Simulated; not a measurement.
# Hg6Sc2, PBE: a self-consistent calculation at fixed positions

Program: an electronic-structure code (development build), plane waves with its own PAW datasets. The cell is a known structure type with other elements put in, then strained and with its atoms displaced. It was generated, and needn't be a real material.

## Input

Lengths are in Å, energies in eV and positions fractional. Keys for the starting density, mixing and convergence are left out.

```yaml
crystal:
  lattice:
    - [3.429036, 5.501055, -0.026119]
    - [3.407278, -5.487245, 0.079739]
    - [-0.037356, 0.046811, -4.784304]
  atoms:
    - { symbol: Hg, position: [0.296465, 0.116806, 0.749331] }
    - { symbol: Hg, position: [0.687643, 0.868247, 0.250448] }
    - { symbol: Hg, position: [0.114324, 0.298367, 0.271264] }
    - { symbol: Hg, position: [0.895466, 0.693962, 0.730543] }
    - { symbol: Hg, position: [0.821493, 0.168843, 0.751271] }
    - { symbol: Hg, position: [0.176012, 0.815795, 0.260392] }
    - { symbol: Sc, position: [0.367852, 0.643333, 0.762192] }
    - { symbol: Sc, position: [0.628506, 0.364683, 0.219348] }
kpoints:
  mp_grid: { grid: [3, 3, 4], shift: [0.0, 0.0, 0.5] }
magnetization:
  spin_polarized: false
scf:
  occupations: { method: fermi_dirac }
  lower_state_search: "off"
hamiltonian:
  pseudopotentials: { kind: paw }
  xc: pbe
basis:
  ecutwfc: 420
```

## Result

- Free energy: -87153.7571 eV per cell, -10894.2196 eV per atom (its zero depends on the PAW datasets)
- Energy extrapolated to zero smearing: -87153.6790 eV per cell
- Valence electrons: 142
- k-points at the start of the run: 18
- Spin: not polarised

Electrons near each atom are the smooth valence density's integral over a sphere (radii in Å: Hg 1.40, Sc 1.40). The spheres may overlap, only waves up to 11 Å⁻¹ are summed, and the values aren't ionic charges.

| Atom | Electrons |
|---|---|
| Hg 1 | 18.65 |
| Hg 2 | 18.64 |
| Hg 3 | 18.64 |
| Hg 4 | 18.66 |
| Hg 5 | 18.63 |
| Hg 6 | 18.65 |
| Sc 7 | 9.33 |
| Sc 8 | 9.32 |

Long-wave Fourier components of the smooth valence density, as its integral over the cell times exp(-iG·r), in electrons:

| h k l | d, Å | Re | Im |
|---|---|---|---|
| 1 0 0 | 5.815 | 18.1 | -1.43 |
| 0 1 0 | 5.793 | 17.3 | 1.94 |
| 1 -1 0 | 5.493 | 3.63 | 0.15 |
| 0 0 1 | 4.783 | -2.92 | 0.20 |
| 0 1 -1 | 3.732 | -8.53 | -3.18 |
| 1 0 -1 | 3.700 | 1.88 | -0.02 |
| 1 0 1 | 3.688 | -11.0 | 3.55 |
| 0 1 1 | 3.646 | 7.48 | 0.37 |
| 1 -1 1 | 3.643 | 14.7 | -1.12 |
| 1 -1 -1 | 3.573 | -16.6 | 0.92 |
| 1 1 0 | 3.418 | -6.88 | -0.90 |
| 2 -1 0 | 3.234 | -18.8 | -1.99 |
| 1 -2 0 | 3.223 | -16.4 | 3.99 |
| 2 0 0 | 2.908 | -29.7 | -2.41 |

This state isn't known to be the ground state.
